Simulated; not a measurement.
# OsCd, PBE: a self-consistent calculation at fixed positions

Program: an electronic-structure code (development build), plane waves with its own PAW datasets. The cell is a known structure type with other elements put in, then strained and with its atoms displaced. It was generated, and needn't be a real material.

## Input

Lengths are in Å, energies in eV and positions fractional. Keys for the starting density, mixing and convergence are left out.

```yaml
crystal:
  lattice:
    - [3.316034, -0.052382, 0.050962]
    - [-0.052382, 3.466628, -0.045099]
    - [0.050962, -0.045099, 3.307011]
  atoms:
    - { symbol: Os, position: [0.537463, 0.553137, 0.516708] }
    - { symbol: Cd, position: [0.055308, 0.040612, 0.032329] }
kpoints:
  mp_grid: { grid: [5, 5, 5], shift: [0.5, 0.5, 0.5] }
magnetization:
  spin_polarized: false
scf:
  occupations: { method: fermi_dirac }
  lower_state_search: "off"
hamiltonian:
  pseudopotentials: { kind: paw }
  xc: pbe
basis:
  ecutwfc: 420
```

## Result

- Free energy: -19636.6683 eV per cell, -9818.3341 eV per atom (its zero depends on the PAW datasets)
- Energy extrapolated to zero smearing: -19636.6054 eV per cell
- Valence electrons: 36
- k-points at the start of the run: 63
- Spin: not polarised

Electrons near each atom are the smooth valence density's integral over a sphere (radii in Å: Os 1.40, Cd 1.40). The spheres may overlap, only waves up to 11 Å⁻¹ are summed, and the values aren't ionic charges.

| Atom | Electrons |
|---|---|
| Os 1 | 14.44 |
| Cd 2 | 18.87 |

Long-wave Fourier components of the smooth valence density, as its integral over the cell times exp(-iG·r), in electrons:

| h k l | d, Å | Re | Im |
|---|---|---|---|
| 0 1 0 | 3.465 | 4.44 | -0.31 |
| 1 0 0 | 3.314 | 3.79 | -2.56 |
| 0 0 1 | 3.305 | 4.14 | -1.85 |
| 1 -1 0 | 2.432 | 18.3 | -0.36 |
| 0 1 -1 | 2.423 | 18.1 | -2.17 |
| 1 0 1 | 2.376 | 15.8 | -8.07 |
| 0 1 1 | 2.361 | 16.0 | -7.73 |
| 1 1 0 | 2.359 | 14.7 | -9.87 |
| 1 0 -1 | 2.306 | 17.1 | -2.39 |
| 1 -1 1 | 1.998 | 3.72 | -2.65 |
| 1 1 1 | 1.924 | 2.38 | -3.37 |
| 1 -1 -1 | 1.922 | 4.08 | 0.02 |
| 1 1 -1 | 1.917 | 3.84 | -1.29 |
| 0 2 0 | 1.732 | 9.60 | -6.07 |

This state isn't known to be the ground state.
